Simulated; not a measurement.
# Ca4Si6Ag2Ni, r2SCAN: a self-consistent calculation at fixed positions

Program: an electronic-structure code (development build), plane waves with its own PAW datasets. The cell is a crystal's, with a point defect. It was generated, and needn't be a real material.

## Input

Lengths are in Å, energies in eV and positions fractional. Keys for the starting density, mixing and convergence are left out.

```yaml
crystal:
  lattice:
    - [-4.193172, 7.032633, -0.107524]
    - [4.296797, -0.004726, 4.36818]
    - [4.334372, 7.114217, -0.044002]
  atoms:
    - { symbol: Ca, position: [0.200956, 0.476177, 0.793671] }
    - { symbol: Ca, position: [0.726842, 0.507022, 0.251134] }
    - { symbol: Ca, position: [0.203843, 0.511189, 0.311574] }
    - { symbol: Ca, position: [0.71907, 0.46362, 0.762206] }
    - { symbol: Si, position: [0.845104, 0.987847, 0.335793] }
    - { symbol: Si, position: [0.155715, 0.030337, 0.669142] }
    - { symbol: Si, position: [0.671991, 0.00776, 0.183582] }
    - { symbol: Si, position: [0.322764, 0.996676, 0.844184] }
    - { symbol: Si, position: [0.174171, 0.040488, 0.136124] }
    - { symbol: Si, position: [0.824323, 0.022744, 0.830613] }
    - { symbol: Ag, position: [0.671341, 0.042594, 0.651121] }
    - { symbol: Ag, position: [0.316453, 0.97677, 0.346639] }
    - { symbol: Ni, position: [0.594558, 0.576453, 0.024626] }
kpoints:
  mp_grid: { grid: [4, 4, 3], shift: [0.0, 0.5, 0.5] }
magnetization:
  spin_polarized: false
scf:
  occupations: { method: methfessel_paxton, width: 0.0758 }
  lower_state_search: "off"
hamiltonian:
  pseudopotentials: { kind: paw }
  xc: r2scan
basis:
  ecutwfc: 500
```

## Result

- Free energy: -32177.3075 eV per cell, -2475.1775 eV per atom (its zero depends on the PAW datasets)
- Energy extrapolated to zero smearing: -32177.3069 eV per cell
- Valence electrons: 120
- k-points at the start of the run: 24
- Spin: not polarised

Electrons near each atom are the smooth valence density's integral over a sphere (radii in Å: Ca 1.40, Si 1.40, Ag 1.40, Ni 1.38). The spheres may overlap, only waves up to 11 Å⁻¹ are summed, and the values aren't ionic charges.

| Atom | Electrons |
|---|---|
| Ca 1 | 8.44 |
| Ca 2 | 8.49 |
| Ca 3 | 8.52 |
| Ca 4 | 8.58 |
| Si 5 | 3.54 |
| Si 6 | 3.35 |
| Si 7 | 3.43 |
| Si 8 | 3.51 |
| Si 9 | 3.57 |
| Si 10 | 4.11 |
| Ag 11 | 18.39 |
| Ag 12 | 18.34 |
| Ni 13 | 18.03 |

Long-wave Fourier components of the smooth valence density, as its integral over the cell times exp(-iG·r), in electrons:

| h k l | d, Å | Re | Im |
|---|---|---|---|
| 1 0 1 | 7.071 | -25.9 | 11.6 |
| 1 -1 0 | 5.623 | -3.13 | -3.70 |
| 0 1 1 | 5.620 | -19.0 | 9.46 |
| 0 0 1 | 5.608 | -0.11 | -2.27 |
| 1 0 0 | 5.492 | -23.2 | 9.14 |
| 0 1 0 | 4.335 | 0.79 | 2.34 |
| 1 -1 -1 | 4.263 | 42.9 | 2.32 |
| 1 0 2 | 3.768 | 21.7 | 11.1 |
| 2 -1 1 | 3.738 | 16.9 | 15.1 |
| 1 1 2 | 3.734 | 21.5 | -14.6 |
| 1 -1 1 | 3.732 | 7.88 | -6.68 |
| 0 1 2 | 3.683 | -7.72 | 4.56 |
| 2 0 1 | 3.664 | 29.5 | -12.1 |
| 1 1 1 | 3.661 | -11.9 | -14.6 |

This state isn't known to be the ground state.
